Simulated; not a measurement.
# Zn8Ti4, BLYP: a self-consistent calculation at fixed positions

Program: an electronic-structure code (development build), plane waves with its own PAW datasets. The cell is strained, with displaced atoms. It was generated, and needn't be a real material.

## Input

Lengths are in Å, energies in eV and positions fractional. Keys for the starting density, mixing and convergence are left out.

```yaml
crystal:
  lattice:
    - [2.572945, 4.358505, 0.008053]
    - [-2.507624, 4.320792, 0.06197]
    - [-0.087413, 0.065543, 8.032917]
  atoms:
    - { symbol: Zn, position: [0.979082, 0.987643, 0.991703] }
    - { symbol: Zn, position: [0.043443, 0.925179, 0.481974] }
    - { symbol: Zn, position: [0.811071, 0.842536, 0.221811] }
    - { symbol: Zn, position: [0.206947, 0.645336, 0.754504] }
    - { symbol: Zn, position: [0.306678, 0.874324, 0.238307] }
    - { symbol: Zn, position: [0.174545, 0.160093, 0.776663] }
    - { symbol: Zn, position: [0.867529, 0.293942, 0.231029] }
    - { symbol: Zn, position: [0.661066, 0.196591, 0.763157] }
    - { symbol: Ti, position: [0.387906, 0.36932, 0.070812] }
    - { symbol: Ti, position: [0.669602, 0.683741, 0.57098] }
    - { symbol: Ti, position: [0.346676, 0.324356, 0.436499] }
    - { symbol: Ti, position: [0.660602, 0.679249, 0.925246] }
kpoints:
  mp_grid: { grid: [4, 4, 3], shift: [0.5, 0.0, 0.5] }
magnetization:
  spin_polarized: false
scf:
  occupations: { method: gaussian, width: 0.2001 }
  lower_state_search: "off"
hamiltonian:
  pseudopotentials: { kind: paw }
  xc: blyp
basis:
  ecutwfc: 420
```

## Result

- Free energy: -36650.1601 eV per cell, -3054.1800 eV per atom (its zero depends on the PAW datasets)
- Energy extrapolated to zero smearing: -36649.9976 eV per cell
- Valence electrons: 144
- k-points at the start of the run: 24
- Spin: not polarised

Electrons near each atom are the smooth valence density's integral over a sphere (radii in Å: Zn 1.40, Ti 1.40). The spheres may overlap, only waves up to 11 Å⁻¹ are summed, and the values aren't ionic charges.

| Atom | Electrons |
|---|---|
| Zn 1 | 11.97 |
| Zn 2 | 11.62 |
| Zn 3 | 11.77 |
| Zn 4 | 11.76 |
| Zn 5 | 11.83 |
| Zn 6 | 11.65 |
| Zn 7 | 11.79 |
| Zn 8 | 11.75 |
| Ti 9 | 10.93 |
| Ti 10 | 10.73 |
| Ti 11 | 10.75 |
| Ti 12 | 10.87 |

Long-wave Fourier components of the smooth valence density, as its integral over the cell times exp(-iG·r), in electrons:

| h k l | d, Å | Re | Im |
|---|---|---|---|
| 0 0 1 | 8.031 | 7.06 | 0.13 |
| 1 0 0 | 4.413 | 6.58 | -1.78 |
| 0 1 0 | 4.355 | 13.0 | 2.98 |
| 1 1 0 | 4.339 | 16.0 | 4.09 |
| 0 0 2 | 4.015 | -14.9 | 1.15 |
| 1 0 -1 | 3.885 | -4.09 | 10.3 |
| 0 1 1 | 3.872 | 3.74 | -9.99 |
| 1 0 1 | 3.850 | 4.18 | 1.32 |
| 1 1 1 | 3.844 | 1.81 | -0.43 |
| 1 1 -1 | 3.791 | 7.35 | 0.07 |
| 0 1 -1 | 3.786 | -1.45 | 3.14 |
| 0 1 2 | 2.992 | 0.95 | 11.5 |
| 1 0 -2 | 2.986 | -7.46 | -0.38 |
| 1 1 2 | 2.971 | 1.07 | 6.94 |

This state isn't known to be the ground state.
